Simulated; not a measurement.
# N2Br2H8, LDA: a self-consistent calculation at fixed positions

Program: an electronic-structure code (development build), plane waves with its own PAW datasets. The cell is strained, with displaced atoms. It was generated, and needn't be a real material.

## Input

Lengths are in Å, energies in eV and positions fractional. Keys for the starting density, mixing and convergence are left out.

```yaml
crystal:
  lattice:
    - [5.879284, -0.028614, -0.000794]
    - [-0.028614, 5.922806, 0.01494]
    - [-0.000564, 0.010606, 4.201413]
  atoms:
    - { symbol: "N", position: [0.992244, 0.987269, 0.995723] }
    - { symbol: "N", position: [0.505784, 0.514811, 0.016502] }
    - { symbol: Br, position: [0.008595, 0.486501, 0.469175] }
    - { symbol: Br, position: [0.505334, 0.004932, 0.535983] }
    - { symbol: H, position: [0.012628, 0.134582, 0.141497] }
    - { symbol: H, position: [0.353195, 0.508013, 0.138126] }
    - { symbol: H, position: [0.992886, 0.855363, 0.170885] }
    - { symbol: H, position: [0.650694, 0.49251, 0.151814] }
    - { symbol: H, position: [0.495382, 0.356674, 0.858682] }
    - { symbol: H, position: [0.837058, 0.999908, 0.853042] }
    - { symbol: H, position: [0.495171, 0.660755, 0.86486] }
    - { symbol: H, position: [0.163398, 0.998685, 0.865081] }
kpoints:
  mp_grid: { grid: [3, 3, 4], shift: [0.0, 0.5, 0.5] }
magnetization:
  spin_polarized: false
scf:
  occupations: { method: gaussian, width: 0.0919 }
  lower_state_search: "off"
hamiltonian:
  pseudopotentials: { kind: paw }
  xc: lda
basis:
  ecutwfc: 420
```

## Result

- Free energy: -6266.4186 eV per cell, -522.2016 eV per atom (its zero depends on the PAW datasets)
- Energy extrapolated to zero smearing: -6266.4186 eV per cell
- Valence electrons: 32
- k-points at the start of the run: 18
- Spin: not polarised

Electrons near each atom are the smooth valence density's integral over a sphere (radii in Å: N 1.02, Br 1.40, H 0.66). The spheres may overlap, only waves up to 11 Å⁻¹ are summed, and the values aren't ionic charges.

| Atom | Electrons |
|---|---|
| N 1 | 5.40 |
| N 2 | 5.49 |
| Br 3 | 6.04 |
| Br 4 | 6.03 |
| H 5 | 0.83 |
| H 6 | 0.90 |
| H 7 | 0.83 |
| H 8 | 0.89 |
| H 9 | 0.71 |
| H 10 | 0.79 |
| H 11 | 0.82 |
| H 12 | 0.71 |

Long-wave Fourier components of the smooth valence density, as its integral over the cell times exp(-iG·r), in electrons:

| h k l | d, Å | Re | Im |
|---|---|---|---|
| 0 1 0 | 5.923 | 0.08 | 0.21 |
| 1 0 0 | 5.879 | -0.08 | 0.20 |
| 0 0 1 | 4.201 | 2.57 | -0.28 |
| 1 -1 0 | 4.193 | 2.27 | 0.77 |
| 1 1 0 | 4.152 | 2.21 | 0.13 |
| 0 1 1 | 3.435 | 0.07 | 3.72 |
| 1 0 -1 | 3.419 | -0.11 | 2.14 |
| 0 1 -1 | 3.419 | 0.01 | -1.62 |
| 1 0 1 | 3.418 | -0.19 | -1.54 |
| 1 -1 -1 | 2.973 | 13.8 | 0.32 |
| 1 -1 1 | 2.962 | 13.7 | -0.75 |
| 0 2 0 | 2.961 | 13.8 | 0.23 |
| 1 1 1 | 2.958 | 13.6 | -0.68 |
| 1 1 -1 | 2.948 | 13.7 | 0.34 |

This state isn't known to be the ground state.
